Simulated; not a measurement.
# Sr2H2Se2, r2SCAN: a self-consistent calculation at fixed positions

Program: an electronic-structure code (development build), plane waves with its own PAW datasets. The cell is a known structure type with other elements put in, then strained and with its atoms displaced. It was generated, and needn't be a real material.

## Input

Lengths are in Å, energies in eV and positions fractional. Keys for the starting density, mixing and convergence are left out.

```yaml
crystal:
  lattice:
    - [3.872234, -0.036309, 0.091576]
    - [-0.036309, 4.222053, 0.117866]
    - [0.156932, 0.201985, 6.845732]
  atoms:
    - { symbol: Sr, position: [0.011167, 0.495892, 0.143181] }
    - { symbol: Sr, position: [0.48919, 0.00799, 0.84636] }
    - { symbol: H, position: [0.993305, 0.994045, 0.013735] }
    - { symbol: H, position: [0.482862, 0.503048, 0.009078] }
    - { symbol: Se, position: [0.010561, 0.507152, 0.67751] }
    - { symbol: Se, position: [0.506336, 0.980113, 0.322632] }
kpoints:
  mp_grid: { grid: [5, 4, 3], shift: [0.0, 0.5, 0.0] }
magnetization:
  spin_polarized: false
scf:
  occupations: { method: fermi_dirac, width: 0.0728 }
  lower_state_search: "off"
hamiltonian:
  pseudopotentials: { kind: paw }
  xc: r2scan
basis:
  ecutwfc: 500
```

## Result

- Free energy: -18102.6155 eV per cell, -3017.1026 eV per atom (its zero depends on the PAW datasets)
- Energy extrapolated to zero smearing: -18102.5799 eV per cell
- Valence electrons: 54
- k-points at the start of the run: 30
- Spin: not polarised

Electrons near each atom are the smooth valence density's integral over a sphere (radii in Å: Sr 1.40, H 0.66, Se 1.40). The spheres may overlap, only waves up to 11 Å⁻¹ are summed, and the values aren't ionic charges.

| Atom | Electrons |
|---|---|
| Sr 1 | 8.23 |
| Sr 2 | 8.17 |
| H 3 | 0.69 |
| H 4 | 0.71 |
| Se 5 | 14.93 |
| Se 6 | 14.88 |

Long-wave Fourier components of the smooth valence density, as its integral over the cell times exp(-iG·r), in electrons:

| h k l | d, Å | Re | Im |
|---|---|---|---|
| 0 0 1 | 6.832 | -1.18 | 0.19 |
| 0 1 0 | 4.216 | -0.15 | 1.76 |
| 1 0 0 | 3.869 | 0.00 | -1.20 |
| 0 1 1 | 3.685 | 0.71 | -13.8 |
| 0 1 -1 | 3.498 | -1.25 | 11.5 |
| 1 0 1 | 3.437 | 1.43 | 12.2 |
| 0 0 2 | 3.416 | -15.9 | -0.43 |
| 1 0 -1 | 3.300 | -0.83 | -12.9 |
| 1 -1 0 | 2.879 | -28.2 | 1.96 |
| 1 1 0 | 2.822 | -27.8 | 0.50 |
| 0 1 2 | 2.733 | -1.01 | 22.9 |
| 1 1 1 | 2.679 | 3.81 | -0.18 |
| 1 -1 -1 | 2.658 | 3.43 | -0.38 |
| 1 -1 1 | 2.649 | 7.31 | -1.12 |

This state isn't known to be the ground state.
